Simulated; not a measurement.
# Ti, r2SCAN: a self-consistent calculation at fixed positions

Program: an electronic-structure code (development build), plane waves with its own PAW datasets. The cell is a known structure type with other elements put in, then strained and with its atoms displaced. It was generated, and needn't be a real material.

## Input

Lengths are in Å, energies in eV and positions fractional. Keys for the starting density, mixing and convergence are left out.

```yaml
crystal:
  lattice:
    - [-1.516479, 1.533088, 1.496816]
    - [1.51534, -1.554634, 1.517223]
    - [1.491177, 1.529332, -1.518362]
  atoms:
    - { symbol: Ti, position: [0.996315, 0.039627, 0.982855] }
kpoints:
  mp_grid: { grid: [8, 8, 8], shift: [0.0, 0.5, 0.5] }
magnetization:
  spin_polarized: false
scf:
  occupations: { method: fermi_dirac }
  lower_state_search: "off"
hamiltonian:
  pseudopotentials: { kind: paw }
  xc: r2scan
basis:
  ecutwfc: 500
```

## Result

- Free energy: -2503.9612 eV per cell, -2503.9612 eV per atom (its zero depends on the PAW datasets)
- Energy extrapolated to zero smearing: -2503.9341 eV per cell
- Valence electrons: 12
- k-points at the start of the run: 256
- Spin: not polarised

Electrons near each atom are the smooth valence density's integral over a sphere (radii in Å: Ti 1.40). The spheres may overlap, only waves up to 11 Å⁻¹ are summed, and the values aren't ionic charges.

| Atom | Electrons |
|---|---|
| Ti 1 | 11.42 |

Long-wave Fourier components of the smooth valence density, as its integral over the cell times exp(-iG·r), in electrons:

| h k l | d, Å | Re | Im |
|---|---|---|---|
| 0 1 -1 | 2.163 | 4.96 | -1.85 |
| 1 -1 0 | 2.163 | 5.10 | 1.42 |
| 1 0 0 | 2.133 | 5.20 | 0.12 |
| 1 0 -1 | 2.129 | 5.18 | -0.44 |
| 0 0 1 | 2.127 | 5.16 | 0.56 |
| 0 1 0 | 2.127 | 5.03 | -1.28 |
| 1 -1 1 | 1.531 | 2.96 | 1.18 |
| 1 1 -1 | 1.507 | 2.92 | -1.01 |
| 1 -1 -1 | 1.503 | 3.03 | 0.50 |
| 1 -2 1 | 1.256 | 1.53 | 1.11 |
| 2 -1 0 | 1.244 | 1.75 | 0.53 |
| 0 1 -2 | 1.242 | 1.63 | -0.82 |
| 0 2 -1 | 1.242 | 1.50 | -1.04 |
| 1 -2 0 | 1.241 | 1.58 | 0.91 |

This state isn't known to be the ground state.
